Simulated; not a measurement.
# Dy2Se4Li2, PBE: a self-consistent calculation at fixed positions

Program: an electronic-structure code (development build), plane waves with its own PAW datasets. The cell is a known structure type with other elements put in, at an estimated volume. It was generated, and needn't be a real material.

## Input

Lengths are in Å, energies in eV and positions fractional. Keys for the starting density, mixing and convergence are left out.

```yaml
crystal:
  lattice:
    - [3.92001148, 0.0, 0.0]
    - [-3.92001248, 6.78966251, 0.0]
    - [-1.96000624, 1.13161075, 6.61039246]
  atoms:
    - { symbol: Dy, position: [0.0, 0.0, 0.0], spin: 5.0 }
    - { symbol: Dy, position: [0.0, 0.5, 0.0], spin: -5.0 }
    - { symbol: Se, position: [0.25723, 0.371385, 0.77169] }
    - { symbol: Se, position: [0.25723, 0.871385, 0.77169] }
    - { symbol: Se, position: [0.74277, 0.128615, 0.22831] }
    - { symbol: Se, position: [0.74277, 0.628615, 0.22831] }
    - { symbol: Li, position: [0.5, 0.25, 0.5] }
    - { symbol: Li, position: [0.5, 0.75, 0.5] }
kpoints:
  mp_grid: { grid: [5, 3, 3], shift: [0.5, 0.0, 0.5] }
magnetization:
  spin_polarized: true
scf:
  occupations: { method: fermi_dirac, width: 0.1174 }
hamiltonian:
  pseudopotentials: { kind: paw }
  xc: pbe
basis:
  ecutwfc: 420
```

## Result

- Free energy: -43508.8106 eV per cell, -5438.6013 eV per atom (its zero depends on the PAW datasets)
- Energy extrapolated to zero smearing: -43508.6240 eV per cell
- Valence electrons: 110
- k-points at the start of the run: 23
- Spin: collinear
- Total spin moment of the cell: about 0.0 μB

Electrons near each atom are the smooth valence density's integral over a sphere (radii in Å: Dy 1.40, Se 1.40, Li 1.40). The spheres may overlap, only waves up to 11 Å⁻¹ are summed, and the values aren't ionic charges. The spin moments are the program's own, from other spheres that don't overlap.

| Atom | Electrons | Spin moment, μB |
|---|---|---|
| Dy 1 | 17.96 | 4.79 |
| Dy 2 | 17.96 | -4.79 |
| Se 3 | 15.23 | -0.01 |
| Se 4 | 15.23 | 0.01 |
| Se 5 | 15.23 | 0.01 |
| Se 6 | 15.23 | -0.01 |
| Li 7 | 2.39 | 0.00 |
| Li 8 | 2.39 | 0.00 |

Long-wave Fourier components of the smooth valence density, as its integral over the cell times exp(-iG·r), in electrons:

| h k l | d, Å | Re | Im |
|---|---|---|---|
| 0 0 1 | 6.610 | 38.3 | 0.00 |
| 0 2 0 | 3.346 | 21.0 | 0.00 |
| 1 0 0 | 3.346 | 21.0 | 0.00 |
| 1 -2 -1 | 3.346 | 21.0 | 0.00 |
| 0 0 2 | 3.305 | -14.1 | 0.00 |
| 0 2 1 | 3.212 | -15.5 | 0.00 |
| 1 0 -1 | 3.212 | -15.5 | 0.00 |
| 1 -2 0 | 3.212 | -15.5 | 0.00 |
| 0 2 -1 | 2.801 | 68.4 | 0.00 |
| 1 0 1 | 2.801 | 68.4 | 0.00 |
| 1 -2 -2 | 2.801 | 68.4 | 0.00 |
| 0 2 2 | 2.579 | 10.0 | 0.00 |
| 1 0 -2 | 2.579 | 10.0 | 0.00 |
| 1 -2 1 | 2.579 | 10.0 | 0.00 |

This state isn't known to be the ground state. An open f shell has many self-consistent states, and a run often ends in a higher one.
